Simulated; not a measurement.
# Pt2Cu2As2Se4, a composed functional: a self-consistent calculation at fixed positions

Program: an electronic-structure code (development build), plane waves with its own PAW datasets. The cell is a known structure type with other elements put in, at an estimated volume. It was generated, and needn't be a real material.

## Input

Lengths are in Å, energies in eV and positions fractional. Keys for the starting density, mixing and convergence are left out.

```yaml
crystal:
  lattice:
    - [3.844369, 0.0, 0.0]
    - [1.922185, -8.124761, 0.0]
    - [0.0, 0.0, -5.989683]
  atoms:
    - { symbol: Pt, position: [0.233, 0.64, 0.75] }
    - { symbol: Pt, position: [0.873, 0.36, 0.25] }
    - { symbol: Cu, position: [0.506, 0.092, 0.751] }
    - { symbol: Cu, position: [0.598, 0.908, 0.251] }
    - { symbol: As, position: [0.282, 0.54, 0.133] }
    - { symbol: As, position: [0.822, 0.46, 0.633] }
    - { symbol: Se, position: [0.466, 0.168, 0.35] }
    - { symbol: Se, position: [0.634, 0.832, 0.85] }
    - { symbol: Se, position: [0.166, 0.768, 0.35] }
    - { symbol: Se, position: [0.934, 0.232, 0.85] }
kpoints:
  mp_grid: { grid: [5, 3, 3], shift: [0.5, 0.5, 0.5] }
magnetization:
  spin_polarized: false
scf:
  occupations: { method: fermi_dirac, width: 0.0302 }
  lower_state_search: "off"
hamiltonian:
  pseudopotentials: { kind: paw }
  xc: { exchange: rpw86, correlation: lda }
basis:
  ecutwfc: 420
```

## Result

- Free energy: -70771.1348 eV per cell, -7077.1135 eV per atom (its zero depends on the PAW datasets)
- Energy extrapolated to zero smearing: -70771.1347 eV per cell
- Valence electrons: 168
- k-points at the start of the run: 23
- Spin: not polarised

Electrons near each atom are the smooth valence density's integral over a sphere (radii in Å: Pt 1.40, Cu 1.40, As 1.40, Se 1.40). The spheres may overlap, only waves up to 11 Å⁻¹ are summed, and the values aren't ionic charges.

| Atom | Electrons |
|---|---|
| Pt 1 | 17.20 |
| Pt 2 | 17.20 |
| Cu 3 | 18.97 |
| Cu 4 | 18.97 |
| As 5 | 14.43 |
| As 6 | 14.43 |
| Se 7 | 15.32 |
| Se 8 | 15.32 |
| Se 9 | 15.38 |
| Se 10 | 15.38 |

Long-wave Fourier components of the smooth valence density, as its integral over the cell times exp(-iG·r), in electrons:

| h k l | d, Å | Re | Im |
|---|---|---|---|
| 0 1 0 | 8.125 | 0.36 | 0.00 |
| 0 1 1 | 4.821 | 3.36 | 2.14 |
| 0 1 -1 | 4.821 | -3.36 | 2.14 |
| 0 2 0 | 4.062 | -9.17 | 0.00 |
| 1 0 0 | 3.741 | -18.7 | 6.23 |
| 1 1 0 | 3.741 | -18.7 | 6.23 |
| 0 2 1 | 3.362 | 31.8 | 1.54 |
| 0 2 -1 | 3.362 | -31.8 | 1.54 |
| 1 0 1 | 3.173 | -6.86 | 3.61 |
| 1 0 -1 | 3.173 | 7.53 | -0.42 |
| 1 1 1 | 3.173 | 6.86 | -3.61 |
| 1 1 -1 | 3.173 | -7.53 | 0.42 |
| 1 -1 0 | 3.135 | -58.1 | 19.7 |
| 1 2 0 | 3.135 | -58.1 | 19.7 |

This state isn't known to be the ground state.
